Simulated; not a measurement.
# CrCl6Mg, PBE0: a self-consistent calculation at fixed positions

Program: an electronic-structure code (development build), plane waves with its own PAW datasets. The cell is a known structure type with other elements put in, at an estimated volume. It was generated, and needn't be a real material.

## Input

Lengths are in Å, energies in eV and positions fractional. Keys for the starting density, mixing and convergence are left out.

```yaml
crystal:
  lattice:
    - [6.462115, 0.0, 0.0]
    - [-3.231058, 5.596362, 0.0]
    - [0.0, -3.730904, 5.560897]
  atoms:
    - { symbol: Cr, position: [0.0, 0.0, 0.0] }
    - { symbol: Cl, position: [0.245, 0.9, 0.76] }
    - { symbol: Cl, position: [0.86, 0.105, 0.76] }
    - { symbol: Cl, position: [0.655, 0.515, 0.76] }
    - { symbol: Cl, position: [0.755, 0.1, 0.24] }
    - { symbol: Cl, position: [0.14, 0.895, 0.24] }
    - { symbol: Cl, position: [0.345, 0.485, 0.24] }
    - { symbol: Mg, position: [0.5, 0.0, 0.5] }
kpoints:
  mp_grid: { grid: [2, 2, 2], shift: [0, 0, 0] }
magnetization:
  spin_polarized: false
scf:
  occupations: { method: fermi_dirac }
hamiltonian:
  pseudopotentials: { kind: paw }
  xc: pbe0
basis:
  ecutwfc: 420
```

## Result

The hybrid ran on the mesh above. Its free energy and density were then corrected to a 4×4×3 mesh, by adding the change that a PBE run showed between the two meshes.

- Free energy: -11789.5477 eV per cell, -1473.6935 eV per atom (its zero depends on the PAW datasets)
- Valence electrons: 66
- k-points at the start of the run: 4
- Spin: not polarised

Electrons near each atom are the smooth valence density's integral over a sphere (radii in Å: Cr 1.40, Cl 1.28, Mg 1.40). The spheres may overlap, only waves up to 11 Å⁻¹ are summed, and the values aren't ionic charges.

| Atom | Electrons |
|---|---|
| Cr 1 | 13.21 |
| Cl 2 | 6.21 |
| Cl 3 | 6.21 |
| Cl 4 | 6.21 |
| Cl 5 | 6.21 |
| Cl 6 | 6.21 |
| Cl 7 | 6.21 |
| Mg 8 | 8.97 |

Long-wave Fourier components of the smooth valence density, as its integral over the cell times exp(-iG·r), in electrons:

| h k l | d, Å | Re | Im |
|---|---|---|---|
| 0 0 1 | 5.561 | 5.59 | 0.00 |
| 1 0 0 | 5.306 | 4.54 | 0.00 |
| 1 -1 0 | 5.306 | 4.54 | 0.00 |
| 0 1 -1 | 5.306 | 4.54 | 0.00 |
| 0 1 0 | 4.647 | 25.7 | 0.00 |
| 1 0 -1 | 4.647 | 25.7 | 0.00 |
| 1 -1 1 | 4.647 | 25.7 | 0.00 |
| 1 0 1 | 3.344 | 12.3 | 0.00 |
| 1 -1 -1 | 3.344 | 12.3 | 0.00 |
| 0 1 -2 | 3.344 | 12.3 | 0.00 |
| 1 1 -1 | 3.231 | 6.65 | 0.00 |
| 2 -1 0 | 3.231 | 6.66 | 0.00 |
| 1 -2 1 | 3.231 | 6.65 | 0.00 |
| 1 0 -2 | 2.866 | 1.80 | 0.00 |

This state isn't known to be the ground state.
